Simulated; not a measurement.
# K2Br2F8, PBE: a self-consistent calculation at fixed positions

Program: an electronic-structure code (development build), plane waves with its own PAW datasets. The cell is strained, with displaced atoms. It was generated, and needn't be a real material.

## Input

Lengths are in Å, energies in eV and positions fractional. Keys for the starting density, mixing and convergence are left out.

```yaml
crystal:
  lattice:
    - [0.067192, 6.315227, 0.108779]
    - [5.929029, 0.067192, -0.122185]
    - [3.107976, 3.093399, -5.507417]
  atoms:
    - { symbol: K, position: [0.985104, 0.982679, 0.996953] }
    - { symbol: K, position: [0.528779, 0.545545, 0.992098] }
    - { symbol: Br, position: [0.730864, 0.237498, 0.514238] }
    - { symbol: Br, position: [0.243133, 0.758284, 0.492288] }
    - { symbol: F, position: [0.787049, 0.281165, 0.7388] }
    - { symbol: F, position: [0.29661, 0.49662, 0.693379] }
    - { symbol: F, position: [0.471234, 0.979398, 0.725736] }
    - { symbol: F, position: [0.986654, 0.835833, 0.706145] }
    - { symbol: F, position: [0.696937, 0.50438, 0.294669] }
    - { symbol: F, position: [0.200077, 0.689539, 0.289216] }
    - { symbol: F, position: [0.011466, 0.196402, 0.275136] }
    - { symbol: F, position: [0.533283, 0.03106, 0.262877] }
kpoints:
  mp_grid: { grid: [3, 4, 4], shift: [0.5, 0.5, 0.5] }
magnetization:
  spin_polarized: false
scf:
  occupations: { method: fermi_dirac }
  lower_state_search: "off"
hamiltonian:
  pseudopotentials: { kind: paw }
  xc: pbe
basis:
  ecutwfc: 420
```

## Result

- Free energy: -15096.2127 eV per cell, -1258.0177 eV per atom (its zero depends on the PAW datasets)
- Energy extrapolated to zero smearing: -15096.0343 eV per cell
- Valence electrons: 88
- k-points at the start of the run: 24
- Spin: not polarised

Electrons near each atom are the smooth valence density's integral over a sphere (radii in Å: K 1.40, Br 1.40, F 0.96). The spheres may overlap, only waves up to 11 Å⁻¹ are summed, and the values aren't ionic charges.

| Atom | Electrons |
|---|---|
| K 1 | 7.84 |
| K 2 | 7.84 |
| Br 3 | 7.37 |
| Br 4 | 7.40 |
| F 5 | 6.70 |
| F 6 | 6.76 |
| F 7 | 6.75 |
| F 8 | 6.70 |
| F 9 | 6.78 |
| F 10 | 6.73 |
| F 11 | 6.67 |
| F 12 | 6.69 |

Long-wave Fourier components of the smooth valence density, as its integral over the cell times exp(-iG·r), in electrons:

| h k l | d, Å | Re | Im |
|---|---|---|---|
| 1 0 0 | 5.559 | -0.48 | 2.43 |
| 0 0 1 | 5.495 | -6.05 | 0.47 |
| 1 0 1 | 5.390 | -0.12 | 2.95 |
| 0 1 1 | 5.307 | 1.08 | 3.20 |
| 0 1 0 | 5.127 | 2.68 | 1.33 |
| 1 1 1 | 4.370 | -10.2 | -1.82 |
| 1 -1 0 | 4.271 | -10.0 | 1.17 |
| 1 -1 -1 | 3.463 | 18.3 | 0.12 |
| 1 1 2 | 3.430 | 20.3 | 0.78 |
| 1 1 0 | 3.411 | 23.0 | 0.67 |
| 1 -1 1 | 3.287 | 17.7 | 1.68 |
| 1 0 -1 | 3.218 | -0.58 | 3.11 |
| 0 1 2 | 3.175 | -2.35 | 2.22 |
| 2 0 1 | 3.155 | -1.46 | -0.28 |

This state isn't known to be the ground state.
